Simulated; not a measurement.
# LaBe, a composed functional: a self-consistent calculation at fixed positions

Program: an electronic-structure code (development build), plane waves with its own PAW datasets. The cell is a known structure type with other elements put in, at an estimated volume. It was generated, and needn't be a real material.

## Input

Lengths are in Å, energies in eV and positions fractional. Keys for the starting density, mixing and convergence are left out.

```yaml
crystal:
  lattice:
    - [3.417587, 0.0, 0.0]
    - [0.0, 3.417587, 0.0]
    - [0.0, 0.0, 3.517792]
  atoms:
    - { symbol: La, position: [0.5, 0.5, 0.5] }
    - { symbol: Be, position: [0.0, 0.0, 0.0] }
kpoints:
  mp_grid: { grid: [4, 4, 3], shift: [0, 0, 0] }
magnetization:
  spin_polarized: false
scf:
  occupations: { method: fermi_dirac }
hamiltonian:
  pseudopotentials: { kind: paw }
  xc: { exchange: pbesol, correlation: pbesol, exx: { coeff: 0.169 } }
basis:
  ecutwfc: 420
```

## Result

The hybrid ran on the mesh above. Its free energy and density were then corrected to a 5×5×5 mesh, by adding the change that a PBEsol run showed between the two meshes.

- Free energy: -6270.7627 eV per cell, -3135.3814 eV per atom (its zero depends on the PAW datasets)
- Valence electrons: 13
- k-points at the start of the run: 12
- Spin: not polarised

Electrons near each atom are the smooth valence density's integral over a sphere (radii in Å: La 1.40, Be 1.31). The spheres may overlap, only waves up to 11 Å⁻¹ are summed, and the values aren't ionic charges.

| Atom | Electrons |
|---|---|
| La 1 | 8.35 |
| Be 2 | 1.68 |

Long-wave Fourier components of the smooth valence density, as its integral over the cell times exp(-iG·r), in electrons:

| h k l | d, Å | Re | Im |
|---|---|---|---|
| 0 0 1 | 3.518 | -4.26 | 0.00 |
| 0 1 0 | 3.418 | -4.09 | 0.00 |
| 1 0 0 | 3.418 | -4.09 | 0.00 |
| 0 1 1 | 2.451 | 2.79 | 0.00 |
| 0 1 -1 | 2.451 | 2.79 | 0.00 |
| 1 0 1 | 2.451 | 2.79 | 0.00 |
| 1 0 -1 | 2.451 | 2.79 | 0.00 |
| 1 1 0 | 2.417 | 2.71 | 0.00 |
| 1 -1 0 | 2.417 | 2.71 | 0.00 |
| 1 1 1 | 1.992 | -1.47 | 0.00 |
| 1 1 -1 | 1.992 | -1.47 | 0.00 |
| 1 -1 1 | 1.992 | -1.47 | 0.00 |
| 1 -1 -1 | 1.992 | -1.47 | 0.00 |
| 0 0 2 | 1.759 | 0.70 | 0.00 |

This state isn't known to be the ground state.
